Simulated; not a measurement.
# O2Bi2F2Eu2, PBE: a self-consistent calculation at fixed positions

Program: an electronic-structure code (development build), plane waves with its own PAW datasets. The cell is a known structure type with other elements put in, at an estimated volume. It was generated, and needn't be a real material.

## Input

Lengths are in Å, energies in eV and positions fractional. Keys for the starting density, mixing and convergence are left out.

```yaml
crystal:
  lattice:
    - [2.74506125, 2.74506125, 0.0]
    - [2.74506125, -2.74506125, 0.0]
    - [0.0, 0.0, -13.91991721]
  atoms:
    - { symbol: O, position: [0.25, 0.25, 0.0] }
    - { symbol: O, position: [0.75, 0.75, 0.0] }
    - { symbol: Bi, position: [0.25, 0.75, 0.9051] }
    - { symbol: Bi, position: [0.75, 0.25, 0.0949] }
    - { symbol: F, position: [0.25, 0.25, 0.5] }
    - { symbol: F, position: [0.75, 0.75, 0.5] }
    - { symbol: Eu, position: [0.25, 0.75, 0.5994], spin: 7.0 }
    - { symbol: Eu, position: [0.75, 0.25, 0.4006], spin: -7.0 }
kpoints:
  mp_grid: { grid: [5, 5, 2], shift: [0.0, 0.0, 0.0] }
magnetization:
  spin_polarized: true
scf:
  occupations: { method: fermi_dirac }
hamiltonian:
  pseudopotentials: { kind: paw }
  xc: pbe
basis:
  ecutwfc: 420
```

## Result

- Free energy: -45079.5831 eV per cell, -5634.9479 eV per atom (its zero depends on the PAW datasets)
- Energy extrapolated to zero smearing: -45079.5211 eV per cell
- Valence electrons: 90
- k-points at the start of the run: 12
- Spin: collinear
- Total spin moment of the cell: about 0.0 μB

Electrons near each atom are the smooth valence density's integral over a sphere (radii in Å: O 0.95, Bi 1.40, F 0.96, Eu 1.40). The spheres may overlap, only waves up to 11 Å⁻¹ are summed, and the values aren't ionic charges. The spin moments are the program's own, from other spheres that don't overlap.

| Atom | Electrons | Spin moment, μB |
|---|---|---|
| O 1 | 5.61 | 0.00 |
| O 2 | 5.61 | 0.00 |
| Bi 3 | 12.64 | -0.02 |
| Bi 4 | 12.64 | 0.02 |
| F 5 | 6.76 | 0.00 |
| F 6 | 6.76 | 0.00 |
| Eu 7 | 14.86 | 6.66 |
| Eu 8 | 14.86 | -6.66 |

Long-wave Fourier components of the smooth valence density, as its integral over the cell times exp(-iG·r), in electrons:

| h k l | d, Å | Re | Im |
|---|---|---|---|
| 0 0 1 | 13.920 | -4.66 | 0.00 |
| 0 0 2 | 6.960 | 43.6 | 0.00 |
| 0 0 3 | 4.640 | 0.90 | 0.00 |
| 0 1 1 | 3.739 | -23.9 | 0.00 |
| 0 1 -1 | 3.739 | 23.9 | 0.00 |
| 1 0 1 | 3.739 | 23.9 | 0.00 |
| 1 0 -1 | 3.739 | -23.9 | 0.00 |
| 0 0 4 | 3.480 | -9.18 | 0.00 |
| 0 1 2 | 3.390 | 3.98 | 0.00 |
| 0 1 -2 | 3.390 | -3.98 | 0.00 |
| 1 0 2 | 3.390 | -3.98 | 0.00 |
| 1 0 -2 | 3.390 | 3.98 | 0.00 |
| 0 1 3 | 2.977 | -33.9 | 0.00 |
| 0 1 -3 | 2.977 | 33.9 | 0.00 |

This state isn't known to be the ground state.
